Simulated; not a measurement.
# La2Si2Nd2, a composed functional: a self-consistent calculation at fixed positions

Program: an electronic-structure code (development build), plane waves with its own PAW datasets. The cell is a known structure type with other elements put in, at an estimated volume. It was generated, and needn't be a real material.

## Input

Lengths are in Å, energies in eV and positions fractional. Keys for the starting density, mixing and convergence are left out.

```yaml
crystal:
  lattice:
    - [4.440196, 0.0, 0.0]
    - [0.0, 4.440196, 0.0]
    - [0.0, 0.0, 8.465542]
  atoms:
    - { symbol: La, position: [0.75, 0.25, 0.0] }
    - { symbol: La, position: [0.25, 0.75, 0.0] }
    - { symbol: Si, position: [0.25, 0.25, 0.225] }
    - { symbol: Si, position: [0.75, 0.75, 0.775] }
    - { symbol: Nd, position: [0.25, 0.25, 0.652] }
    - { symbol: Nd, position: [0.75, 0.75, 0.348] }
kpoints:
  mp_grid: { grid: [3, 3, 1], shift: [0, 0, 0] }
magnetization:
  spin_polarized: false
scf:
  occupations: { method: fermi_dirac, width: 0.0943 }
hamiltonian:
  pseudopotentials: { kind: paw }
  xc:
    exchange: pbe
    correlation: pbe
    exx: { coeff: 0.195, omega: 0.168 }
basis:
  ecutwfc: 420
```

## Result

The hybrid ran on the mesh above. Its free energy and density were then corrected to a 4×4×2 mesh, by adding the change that a PBE run showed between the two meshes.

- Free energy: -28440.6615 eV per cell, -4740.1103 eV per atom (its zero depends on the PAW datasets)
- Valence electrons: 58
- Spin: not polarised

Electrons near each atom are the smooth valence density's integral over a sphere (radii in Å: La 1.40, Si 1.40, Nd 1.40). The spheres may overlap, only waves up to 11 Å⁻¹ are summed, and the values aren't ionic charges.

| Atom | Electrons |
|---|---|
| La 1 | 8.52 |
| La 2 | 8.52 |
| Si 3 | 3.36 |
| Si 4 | 3.36 |
| Nd 5 | 11.46 |
| Nd 6 | 11.46 |

Long-wave Fourier components of the smooth valence density, as its integral over the cell times exp(-iG·r), in electrons:

| h k l | d, Å | Re | Im |
|---|---|---|---|
| 0 0 1 | 8.466 | 5.82 | 0.00 |
| 0 0 2 | 4.233 | 2.21 | 0.00 |
| 0 1 1 | 3.932 | 10.1 | 0.00 |
| 0 1 -1 | 3.932 | -10.1 | 0.00 |
| 1 0 1 | 3.932 | 10.1 | 0.00 |
| 1 0 -1 | 3.932 | -10.1 | 0.00 |
| 1 1 0 | 3.140 | -7.78 | 0.00 |
| 1 -1 0 | 3.140 | 7.78 | 0.00 |
| 0 1 2 | 3.064 | -13.4 | 0.00 |
| 0 1 -2 | 3.064 | 13.4 | 0.00 |
| 1 0 2 | 3.064 | -13.4 | 0.00 |
| 1 0 -2 | 3.064 | 13.4 | 0.00 |
| 1 1 1 | 2.944 | 14.7 | 0.00 |
| 1 1 -1 | 2.944 | 14.7 | 0.00 |

A later search on this cell and these settings reached a lower state, so the state above isn't the ground state.
